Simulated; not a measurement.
# Sb4As2Se4, PBE: a self-consistent calculation at fixed positions

Program: an electronic-structure code (development build), plane waves with its own PAW datasets. The cell is a known structure type with other elements put in, then strained and with its atoms displaced. It was generated, and needn't be a real material.

## Input

Lengths are in Å, energies in eV and positions fractional. Keys for the starting density, mixing and convergence are left out.

```yaml
crystal:
  lattice:
    - [0.084511, 4.031013, -0.038548]
    - [5.507949, -1.900769, 0.119187]
    - [-0.216429, 2.124492, -11.501389]
  atoms:
    - { symbol: Sb, position: [0.930345, 0.725919, 0.832352] }
    - { symbol: Sb, position: [0.043365, 0.233201, 0.184717] }
    - { symbol: Sb, position: [0.792582, 0.239726, 0.603875] }
    - { symbol: Sb, position: [0.150409, 0.74277, 0.402063] }
    - { symbol: As, position: [0.419599, 0.780895, 0.98459] }
    - { symbol: As, position: [0.640064, 0.228508, 0.012454] }
    - { symbol: Se, position: [0.209751, 0.203737, 0.751089] }
    - { symbol: Se, position: [0.762314, 0.801203, 0.242671] }
    - { symbol: Se, position: [0.572015, 0.798586, 0.596654] }
    - { symbol: Se, position: [0.38583, 0.202949, 0.408757] }
kpoints:
  mp_grid: { grid: [5, 3, 2], shift: [0.0, 0.0, 0.0] }
magnetization:
  spin_polarized: false
scf:
  occupations: { method: fermi_dirac }
  lower_state_search: "off"
hamiltonian:
  pseudopotentials: { kind: paw }
  xc: pbe
basis:
  ecutwfc: 420
```

## Result

- Free energy: -57526.9217 eV per cell, -5752.6922 eV per atom (its zero depends on the PAW datasets)
- Energy extrapolated to zero smearing: -57526.9054 eV per cell
- Valence electrons: 154
- k-points at the start of the run: 16
- Spin: not polarised

Electrons near each atom are the smooth valence density's integral over a sphere (radii in Å: Sb 1.40, As 1.40, Se 1.40). The spheres may overlap, only waves up to 11 Å⁻¹ are summed, and the values aren't ionic charges.

| Atom | Electrons |
|---|---|
| Sb 1 | 12.99 |
| Sb 2 | 13.01 |
| Sb 3 | 13.10 |
| Sb 4 | 12.96 |
| As 5 | 14.00 |
| As 6 | 13.87 |
| Se 7 | 15.03 |
| Se 8 | 15.05 |
| Se 9 | 15.05 |
| Se 10 | 15.01 |

Long-wave Fourier components of the smooth valence density, as its integral over the cell times exp(-iG·r), in electrons:

| h k l | d, Å | Re | Im |
|---|---|---|---|
| 0 0 1 | 11.474 | -6.31 | 0.47 |
| 0 0 2 | 5.737 | 0.97 | 0.32 |
| 0 1 0 | 5.543 | 20.7 | -0.39 |
| 0 1 -1 | 5.073 | -5.16 | 3.57 |
| 0 1 1 | 4.912 | -0.76 | -0.55 |
| 0 1 -2 | 4.071 | 17.0 | 5.52 |
| 0 1 2 | 3.907 | -18.1 | -1.80 |
| 0 0 3 | 3.825 | 11.5 | 3.15 |
| 1 0 1 | 3.789 | 1.95 | 3.71 |
| 1 0 0 | 3.782 | -5.33 | 4.09 |
| 1 -1 1 | 3.706 | -2.98 | -0.04 |
| 1 -1 0 | 3.668 | 2.39 | 3.54 |
| 1 0 2 | 3.437 | -9.26 | 5.58 |
| 1 0 -1 | 3.424 | 0.26 | 8.01 |

This state isn't known to be the ground state.
